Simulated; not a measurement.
# Cu4CoYb, PBE: a self-consistent calculation at fixed positions

Program: an electronic-structure code (development build), plane waves with its own PAW datasets. The cell is a known structure type with other elements put in, at an estimated volume. It was generated, and needn't be a real material.

## Input

Lengths are in Å, energies in eV and positions fractional. Keys for the starting density, mixing and convergence are left out.

```yaml
crystal:
  lattice:
    - [0.0, 3.393728, 3.393728]
    - [3.393728, 0.0, 3.393728]
    - [3.393728, 3.393728, 0.0]
  atoms:
    - { symbol: Cu, position: [0.6254, 0.6254, 0.6254] }
    - { symbol: Cu, position: [0.1238, 0.6254, 0.6254] }
    - { symbol: Cu, position: [0.6254, 0.6254, 0.1238] }
    - { symbol: Cu, position: [0.6254, 0.1238, 0.6254] }
    - { symbol: Co, position: [0.0, 0.0, 0.0] }
    - { symbol: Yb, position: [0.25, 0.25, 0.25] }
kpoints:
  mp_grid: { grid: [5, 5, 5], shift: [0.0, 0.0, 0.0] }
magnetization:
  spin_polarized: false
scf:
  occupations: { method: methfessel_paxton, width: 0.0176 }
  lower_state_search: "off"
hamiltonian:
  pseudopotentials: { kind: paw }
  xc: pbe
basis:
  ecutwfc: 420
```

## Result

- Free energy: -45421.2485 eV per cell, -7570.2081 eV per atom (its zero depends on the PAW datasets)
- Energy extrapolated to zero smearing: -45421.2483 eV per cell
- Valence electrons: 117
- k-points at the start of the run: 10
- Spin: not polarised

Electrons near each atom are the smooth valence density's integral over a sphere (radii in Å: Cu 1.40, Co 1.39, Yb 1.40). The spheres may overlap, only waves up to 11 Å⁻¹ are summed, and the values aren't ionic charges.

| Atom | Electrons |
|---|---|
| Cu 1 | 19.04 |
| Cu 2 | 19.04 |
| Cu 3 | 19.04 |
| Cu 4 | 19.04 |
| Co 5 | 16.53 |
| Yb 6 | 22.31 |

Long-wave Fourier components of the smooth valence density, as its integral over the cell times exp(-iG·r), in electrons:

| h k l | d, Å | Re | Im |
|---|---|---|---|
| 0 1 0 | 3.919 | -8.45 | 4.12 |
| 1 0 0 | 3.919 | -8.45 | 4.12 |
| 1 1 1 | 3.919 | -8.45 | -4.12 |
| 0 0 1 | 3.919 | -8.45 | 4.12 |
| 1 1 0 | 3.394 | -4.50 | 0.00 |
| 0 1 1 | 3.394 | -4.50 | 0.00 |
| 1 0 1 | 3.394 | -4.50 | 0.00 |
| 0 1 -1 | 2.400 | 25.1 | 0.00 |
| 1 0 -1 | 2.400 | 25.1 | 0.00 |
| 1 2 1 | 2.400 | 25.1 | 0.00 |
| 1 -1 0 | 2.400 | 25.1 | 0.00 |
| 2 1 1 | 2.400 | 25.1 | 0.00 |
| 1 1 2 | 2.400 | 25.1 | 0.00 |
| 0 1 2 | 2.046 | 26.1 | 28.4 |

This state isn't known to be the ground state.
